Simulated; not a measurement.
# Rb2PbCl6, r2SCAN: a self-consistent calculation at fixed positions

Program: an electronic-structure code (development build), plane waves with its own PAW datasets. The cell matches entry 1010399 of the Crystallography Open Database, at 0.966 times its volume per atom.

## Input

Lengths are in Å, energies in eV and positions fractional. Keys for the starting density, mixing and convergence are left out.

```yaml
crystal:
  lattice:
    - [0.0, 5.04065956, 5.04065956]
    - [5.04065956, 0.0, 5.04065956]
    - [5.04065956, 5.04065956, 0.0]
  atoms:
    - { symbol: Rb, position: [0.25, 0.25, 0.25] }
    - { symbol: Rb, position: [0.75, 0.75, 0.75] }
    - { symbol: Pb, position: [0.0, 0.0, 0.0] }
    - { symbol: Cl, position: [0.76, 0.24, 0.24] }
    - { symbol: Cl, position: [0.24, 0.76, 0.24] }
    - { symbol: Cl, position: [0.24, 0.76, 0.76] }
    - { symbol: Cl, position: [0.76, 0.24, 0.76] }
    - { symbol: Cl, position: [0.24, 0.24, 0.76] }
    - { symbol: Cl, position: [0.76, 0.76, 0.24] }
kpoints:
  mp_grid: { grid: [3, 3, 3], shift: [0.0, 0.0, 0.0] }
magnetization:
  spin_polarized: false
scf:
  occupations: { method: fermi_dirac }
  lower_state_search: "off"
hamiltonian:
  pseudopotentials: { kind: paw }
  xc: r2scan
total_charge: -2
basis:
  ecutwfc: 500
```

## Result

- Free energy: -24979.7649 eV per cell, -2775.5294 eV per atom (its zero depends on the PAW datasets)
- Energy extrapolated to zero smearing: -24979.7648 eV per cell
- Valence electrons: 76
- k-points at the start of the run: 4
- Spin: not polarised

Electrons near each atom are the smooth valence density's integral over a sphere (radii in Å: Rb 1.40, Pb 1.40, Cl 1.28). The spheres may overlap, only waves up to 11 Å⁻¹ are summed, and the values aren't ionic charges.

| Atom | Electrons |
|---|---|
| Rb 1 | 7.47 |
| Rb 2 | 7.47 |
| Pb 3 | 12.64 |
| Cl 4 | 6.39 |
| Cl 5 | 6.39 |
| Cl 6 | 6.39 |
| Cl 7 | 6.39 |
| Cl 8 | 6.39 |
| Cl 9 | 6.39 |

Long-wave Fourier components of the smooth valence density, as its integral over the cell times exp(-iG·r), in electrons:

| h k l | d, Å | Re | Im |
|---|---|---|---|
| 0 0 1 | 5.821 | 13.6 | 0.00 |
| 0 1 0 | 5.821 | 13.6 | 0.00 |
| 1 0 0 | 5.821 | 13.6 | 0.00 |
| 1 1 1 | 5.821 | 13.6 | 0.00 |
| 0 1 1 | 5.041 | 9.38 | 0.00 |
| 1 0 1 | 5.041 | 9.38 | 0.00 |
| 1 1 0 | 5.041 | 9.38 | 0.00 |
| 0 1 -1 | 3.564 | 10.2 | 0.00 |
| 1 0 -1 | 3.564 | 10.2 | 0.00 |
| 1 1 2 | 3.564 | 10.2 | 0.00 |
| 1 2 1 | 3.564 | 10.2 | 0.00 |
| 1 -1 0 | 3.564 | 10.2 | 0.00 |
| 2 1 1 | 3.564 | 10.2 | 0.00 |
| 0 1 2 | 3.040 | 7.16 | 0.00 |

This state isn't known to be the ground state.
